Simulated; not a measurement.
# S2Au2Se2, r2SCANh: a self-consistent calculation at fixed positions

Program: an electronic-structure code (development build), plane waves with its own PAW datasets. The cell is a known structure type with other elements put in, at an estimated volume. It was generated, and needn't be a real material.

## Input

Lengths are in Å, energies in eV and positions fractional. Keys for the starting density, mixing and convergence are left out.

```yaml
crystal:
  lattice:
    - [3.020681, 3.694067, 0.0]
    - [3.020681, -3.694067, 0.0]
    - [0.0, 0.0, -6.002233]
  atoms:
    - { symbol: S, position: [0.3753, 0.6247, 0.75] }
    - { symbol: S, position: [0.6247, 0.3753, 0.25] }
    - { symbol: Au, position: [0.0, 0.0, 0.0] }
    - { symbol: Au, position: [0.0, 0.0, 0.5] }
    - { symbol: Se, position: [0.8, 0.2, 0.75] }
    - { symbol: Se, position: [0.2, 0.8, 0.25] }
kpoints:
  mp_grid: { grid: [2, 2, 2], shift: [0, 0, 0] }
magnetization:
  spin_polarized: false
scf:
  occupations: { method: fermi_dirac }
hamiltonian:
  pseudopotentials: { kind: paw }
  xc: r2scanh
total_charge: -1
basis:
  ecutwfc: 500
```

## Result

The hybrid ran on the mesh above. Its free energy and density were then corrected to a 4×4×3 mesh, by adding the change that an r2SCAN run showed between the two meshes.

- Free energy: -39074.0431 eV per cell, -6512.3405 eV per atom (its zero depends on the PAW datasets)
- Valence electrons: 83
- k-points at the start of the run: 6
- Spin: not polarised

Electrons near each atom are the smooth valence density's integral over a sphere (radii in Å: S 1.32, Au 1.40, Se 1.40). The spheres may overlap, only waves up to 11 Å⁻¹ are summed, and the values aren't ionic charges.

| Atom | Electrons |
|---|---|
| S 1 | 5.02 |
| S 2 | 5.02 |
| Au 3 | 18.57 |
| Au 4 | 18.57 |
| Se 5 | 15.97 |
| Se 6 | 15.97 |

Long-wave Fourier components of the smooth valence density, as its integral over the cell times exp(-iG·r), in electrons:

| h k l | d, Å | Re | Im |
|---|---|---|---|
| 0 1 0 | 4.677 | 32.8 | 0.00 |
| 1 0 0 | 4.677 | 32.8 | 0.00 |
| 1 -1 0 | 3.694 | 7.63 | 0.00 |
| 0 1 1 | 3.689 | 18.2 | 0.00 |
| 0 1 -1 | 3.689 | -18.2 | 0.00 |
| 1 0 1 | 3.689 | -18.2 | 0.00 |
| 1 0 -1 | 3.689 | 18.2 | 0.00 |
| 1 -1 1 | 3.146 | -18.6 | 0.00 |
| 1 -1 -1 | 3.146 | 18.6 | 0.00 |
| 1 1 0 | 3.021 | 50.7 | 0.00 |
| 0 0 2 | 3.001 | -3.30 | 0.00 |
| 0 1 2 | 2.526 | 16.3 | 0.00 |
| 0 1 -2 | 2.526 | 16.3 | 0.00 |
| 1 0 2 | 2.526 | 16.3 | 0.00 |

This state isn't known to be the ground state.
